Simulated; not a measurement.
# Si2Cs2Cd2, a composed functional: a self-consistent calculation at fixed positions

Program: an electronic-structure code (development build), plane waves with its own PAW datasets. The cell is a known structure type with other elements put in, at an estimated volume. It was generated, and needn't be a real material.

## Input

Lengths are in Å, energies in eV and positions fractional. Keys for the starting density, mixing and convergence are left out.

```yaml
crystal:
  lattice:
    - [4.446252, 0.0, 0.0]
    - [0.0, 4.446252, 0.0]
    - [0.0, 0.0, 9.076379]
  atoms:
    - { symbol: Si, position: [0.0, 0.5, 0.15] }
    - { symbol: Si, position: [0.5, 0.0, 0.85] }
    - { symbol: Cs, position: [0.0, 0.5, 0.655] }
    - { symbol: Cs, position: [0.5, 0.0, 0.345] }
    - { symbol: Cd, position: [0.0, 0.0, 0.0] }
    - { symbol: Cd, position: [0.5, 0.5, 0.0] }
kpoints:
  mp_grid: { grid: [4, 4, 2], shift: [0.0, 0.0, 0.0] }
magnetization:
  spin_polarized: false
scf:
  occupations: { method: gaussian, width: 0.2895 }
  lower_state_search: "off"
hamiltonian:
  pseudopotentials: { kind: paw }
  xc: { exchange: { rpbe: 0.9, pbe: 0.1 }, correlation: lda }
basis:
  ecutwfc: 420
```

## Result

- Free energy: -29422.0420 eV per cell, -4903.6737 eV per atom (its zero depends on the PAW datasets)
- Energy extrapolated to zero smearing: -29421.9646 eV per cell
- Valence electrons: 66
- k-points at the start of the run: 12
- Spin: not polarised

Electrons near each atom are the smooth valence density's integral over a sphere (radii in Å: Si 1.40, Cs 1.40, Cd 1.40). The spheres may overlap, only waves up to 11 Å⁻¹ are summed, and the values aren't ionic charges.

| Atom | Electrons |
|---|---|
| Si 1 | 3.32 |
| Si 2 | 3.32 |
| Cs 3 | 6.74 |
| Cs 4 | 6.74 |
| Cd 5 | 18.97 |
| Cd 6 | 18.97 |

Long-wave Fourier components of the smooth valence density, as its integral over the cell times exp(-iG·r), in electrons:

| h k l | d, Å | Re | Im |
|---|---|---|---|
| 0 0 1 | 9.076 | 33.6 | 0.00 |
| 0 0 2 | 4.538 | 27.3 | 0.00 |
| 0 1 1 | 3.993 | 0.00 | -4.28 |
| 0 1 -1 | 3.993 | 0.00 | 4.28 |
| 1 0 1 | 3.993 | 0.00 | 4.28 |
| 1 0 -1 | 3.993 | 0.00 | -4.28 |
| 0 1 2 | 3.176 | 0.00 | 8.66 |
| 0 1 -2 | 3.176 | 0.00 | -8.66 |
| 1 0 2 | 3.176 | 0.00 | -8.66 |
| 1 0 -2 | 3.176 | 0.00 | 8.66 |
| 1 1 0 | 3.144 | 18.6 | 0.00 |
| 1 -1 0 | 3.144 | 18.6 | 0.00 |
| 0 0 3 | 3.026 | 30.9 | 0.00 |
| 1 1 1 | 2.971 | 29.0 | 0.00 |

This state isn't known to be the ground state.
